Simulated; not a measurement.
# AlLiSiAgCd2Au, PBE: a self-consistent calculation at fixed positions

Program: an electronic-structure code (development build), plane waves with its own PAW datasets. The cell is a stack of two films. It was generated, and needn't be a real material.

## Input

Lengths are in Å, energies in eV and positions fractional. Keys for the starting density, mixing and convergence are left out.

```yaml
crystal:
  lattice:
    - [4.467553, 0.09181, -0.049098]
    - [2.154267, -3.896458, -0.035]
    - [-0.08947, 0.021992, 8.202528]
  atoms:
    - { symbol: Al, position: [0.91821, 0.224124, 0.090008] }
    - { symbol: Li, position: [0.539961, 0.980118, 0.264101] }
    - { symbol: Si, position: [0.160919, 0.689768, 0.209067] }
    - { symbol: Ag, position: [0.293571, 0.704863, 0.883531] }
    - { symbol: Cd, position: [0.323663, 0.731386, 0.480837] }
    - { symbol: Cd, position: [0.968446, 0.451029, 0.746876] }
    - { symbol: Au, position: [0.650597, 0.082524, 0.596229] }
kpoints:
  mp_grid: { grid: [5, 5, 3], shift: [0.0, 0.0, 0.5] }
magnetization:
  spin_polarized: false
scf:
  occupations: { method: fermi_dirac, width: 0.0765 }
  lower_state_search: "off"
hamiltonian:
  pseudopotentials: { kind: paw }
  xc: pbe
basis:
  ecutwfc: 420
```

## Result

- Free energy: -38625.7057 eV per cell, -5517.9580 eV per atom (its zero depends on the PAW datasets)
- Energy extrapolated to zero smearing: -38625.6896 eV per cell
- Valence electrons: 88
- k-points at the start of the run: 38
- Spin: not polarised

Electrons near each atom are the smooth valence density's integral over a sphere (radii in Å: Al 1.40, Li 1.40, Si 1.40, Ag 1.40, Cd 1.40, Au 1.40). The spheres may overlap, only waves up to 11 Å⁻¹ are summed, and the values aren't ionic charges.

| Atom | Electrons |
|---|---|
| Al 1 | 1.94 |
| Li 2 | 2.88 |
| Si 3 | 3.40 |
| Ag 4 | 18.08 |
| Cd 5 | 18.91 |
| Cd 6 | 18.83 |
| Au 7 | 17.86 |

Long-wave Fourier components of the smooth valence density, as its integral over the cell times exp(-iG·r), in electrons:

| h k l | d, Å | Re | Im |
|---|---|---|---|
| 0 0 1 | 8.201 | -17.7 | 31.2 |
| 0 0 2 | 4.101 | 2.87 | 2.94 |
| 1 0 0 | 3.954 | -4.03 | -14.2 |
| 0 1 0 | 3.940 | -6.87 | 19.0 |
| 1 1 0 | 3.818 | 13.7 | 2.32 |
| 1 0 -1 | 3.585 | 13.3 | -15.0 |
| 0 1 -1 | 3.560 | -13.0 | 12.1 |
| 0 1 1 | 3.543 | -8.32 | -10.9 |
| 1 0 1 | 3.539 | 8.67 | 3.22 |
| 1 1 -1 | 3.490 | -1.24 | -0.54 |
| 1 1 1 | 3.433 | -1.07 | -10.9 |
| 1 0 -2 | 2.870 | -42.5 | -11.7 |
| 0 1 -2 | 2.849 | 32.3 | 26.5 |
| 0 1 2 | 2.833 | -7.33 | 2.64 |

This state isn't known to be the ground state.
